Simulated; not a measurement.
# TeZnSr2O6, r2SCAN: a self-consistent calculation at fixed positions

Program: an electronic-structure code (development build), plane waves with its own PAW datasets. The cell is a known structure type with other elements put in, at an estimated volume. It was generated, and needn't be a real material.

## Input

Lengths are in Å, energies in eV and positions fractional. Keys for the starting density, mixing and convergence are left out.

```yaml
crystal:
  lattice:
    - [0.0, 4.201747, 4.201747]
    - [4.201747, 0.0, 4.201747]
    - [4.201747, 4.201747, 0.0]
  atoms:
    - { symbol: Te, position: [0.0, 0.0, 0.0] }
    - { symbol: Zn, position: [0.5, 0.5, 0.5] }
    - { symbol: Sr, position: [0.25, 0.25, 0.25] }
    - { symbol: Sr, position: [0.75, 0.75, 0.75] }
    - { symbol: O, position: [0.75, 0.25, 0.25] }
    - { symbol: O, position: [0.25, 0.75, 0.25] }
    - { symbol: O, position: [0.25, 0.75, 0.75] }
    - { symbol: O, position: [0.75, 0.25, 0.75] }
    - { symbol: O, position: [0.25, 0.25, 0.75] }
    - { symbol: O, position: [0.75, 0.75, 0.25] }
kpoints:
  mp_grid: { grid: [4, 4, 4], shift: [0.0, 0.0, 0.0] }
magnetization:
  spin_polarized: false
scf:
  occupations: { method: gaussian, width: 0.0574 }
  lower_state_search: "off"
hamiltonian:
  pseudopotentials: { kind: paw }
  xc: r2scan
basis:
  ecutwfc: 500
```

## Result

- Free energy: -20846.5674 eV per cell, -2084.6567 eV per atom (its zero depends on the PAW datasets)
- Energy extrapolated to zero smearing: -20846.5663 eV per cell
- Valence electrons: 84
- k-points at the start of the run: 8
- Spin: not polarised

Electrons near each atom are the smooth valence density's integral over a sphere (radii in Å: Te 1.40, Zn 1.40, Sr 1.40, O 0.95). The spheres may overlap, only waves up to 11 Å⁻¹ are summed, and the values aren't ionic charges.

| Atom | Electrons |
|---|---|
| Te 1 | 14.24 |
| Zn 2 | 11.40 |
| Sr 3 | 7.92 |
| Sr 4 | 7.92 |
| O 5 | 5.63 |
| O 6 | 5.63 |
| O 7 | 5.63 |
| O 8 | 5.63 |
| O 9 | 5.63 |
| O 10 | 5.63 |

Long-wave Fourier components of the smooth valence density, as the integral over the cell of the density times exp(-iG·r), in electrons:

| h k l | d, Å | Re | Im |
|---|---|---|---|
| 0 0 1 | 4.852 | 2.20 | 0.00 |
| 0 1 0 | 4.852 | 2.20 | 0.00 |
| 1 0 0 | 4.852 | 2.20 | 0.00 |
| 1 1 1 | 4.852 | 2.20 | 0.00 |
| 0 1 1 | 4.202 | 19.0 | 0.00 |
| 1 0 1 | 4.202 | 19.0 | 0.00 |
| 1 1 0 | 4.202 | 19.0 | 0.00 |
| 0 1 -1 | 2.971 | 17.4 | 0.00 |
| 1 0 -1 | 2.971 | 17.4 | 0.00 |
| 1 1 2 | 2.971 | 17.4 | 0.00 |
| 1 2 1 | 2.971 | 17.4 | 0.00 |
| 1 -1 0 | 2.971 | 17.4 | 0.00 |
| 2 1 1 | 2.971 | 17.4 | 0.00 |
| 1 1 -1 | 2.534 | 0.24 | 0.00 |

This state isn't known to be the ground state.
